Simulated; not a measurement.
# Zn2Mn4O8, a composed functional: a self-consistent calculation at fixed positions

Program: an electronic-structure code (development build), plane waves with its own PAW datasets. The cell is strained, with displaced atoms. It was generated, and needn't be a real material.

## Input

Lengths are in Å, energies in eV and positions fractional. Keys for the starting density, mixing and convergence are left out.

```yaml
crystal:
  lattice:
    - [0.089528, 5.42459, 0.009879]
    - [5.593577, 0.089528, 0.09185]
    - [2.767424, 2.749086, -4.371113]
  atoms:
    - { symbol: Zn, position: [0.022033, 0.002442, 0.991212] }
    - { symbol: Zn, position: [0.758607, 0.247668, 0.502774] }
    - { symbol: Mn, position: [0.848463, 0.625377, 0.748283] }
    - { symbol: Mn, position: [0.386967, 0.636541, 0.244011] }
    - { symbol: Mn, position: [0.394902, 0.625598, 0.733934] }
    - { symbol: Mn, position: [0.365137, 0.122916, 0.247952] }
    - { symbol: O, position: [0.609003, 0.375082, 0.227114] }
    - { symbol: O, position: [0.142038, 0.405383, 0.732192] }
    - { symbol: O, position: [0.167891, 0.376201, 0.222097] }
    - { symbol: O, position: [0.127184, 0.856254, 0.749063] }
    - { symbol: O, position: [0.112212, 0.865834, 0.283448] }
    - { symbol: O, position: [0.616042, 0.38289, 0.774213] }
    - { symbol: O, position: [0.599029, 0.859703, 0.276497] }
    - { symbol: O, position: [0.620199, 0.854579, 0.764964] }
kpoints:
  mp_grid: { grid: [4, 4, 4], shift: [0.5, 0.5, 0.5] }
magnetization:
  spin_polarized: false
scf:
  occupations: { method: cold, width: 0.0104 }
  lower_state_search: "off"
hamiltonian:
  pseudopotentials: { kind: paw }
  xc: { exchange: pbe, correlation: lda }
basis:
  ecutwfc: 420
```

## Result

- Free energy: -27005.7158 eV per cell, -1928.9797 eV per atom (its zero depends on the PAW datasets)
- Energy extrapolated to zero smearing: -27005.7157 eV per cell
- Valence electrons: 132
- k-points at the start of the run: 32
- Spin: not polarised

Electrons near each atom are the smooth valence density's integral over a sphere (radii in Å: Zn 1.40, Mn 1.40, O 0.95). The spheres may overlap, only waves up to 11 Å⁻¹ are summed, and the values aren't ionic charges.

| Atom | Electrons |
|---|---|
| Zn 1 | 12.41 |
| Zn 2 | 12.07 |
| Mn 3 | 15.98 |
| Mn 4 | 15.54 |
| Mn 5 | 15.92 |
| Mn 6 | 15.95 |
| O 7 | 5.80 |
| O 8 | 5.78 |
| O 9 | 5.84 |
| O 10 | 5.79 |
| O 11 | 5.84 |
| O 12 | 5.90 |
| O 13 | 5.81 |
| O 14 | 5.85 |

Long-wave Fourier components of the smooth valence density, as the integral over the cell of the density times exp(-iG·r), in electrons:

| h k l | d, Å | Re | Im |
|---|---|---|---|
| 0 1 0 | 4.796 | -9.25 | 10.9 |
| 0 1 1 | 4.655 | -9.87 | -12.4 |
| 1 0 0 | 4.628 | -12.5 | -8.83 |
| 1 0 1 | 4.616 | -12.7 | 6.96 |
| 0 0 1 | 4.420 | -0.39 | 0.85 |
| 1 1 1 | 3.956 | 0.52 | -0.07 |
| 1 -1 0 | 3.830 | 5.50 | -0.57 |
| 1 1 0 | 2.986 | 17.1 | -4.71 |
| 1 -1 1 | 2.925 | 16.6 | -1.35 |
| 1 1 2 | 2.911 | 16.9 | 1.83 |
| 1 -1 -1 | 2.865 | 16.7 | -3.94 |
| 0 2 1 | 2.795 | 16.5 | 3.45 |
| 2 0 1 | 2.711 | 16.8 | -5.57 |
| 0 1 -1 | 2.643 | 20.4 | 19.6 |

This state isn't known to be the ground state. Spin polarisation was switched off, and a magnetic state may lie much lower.
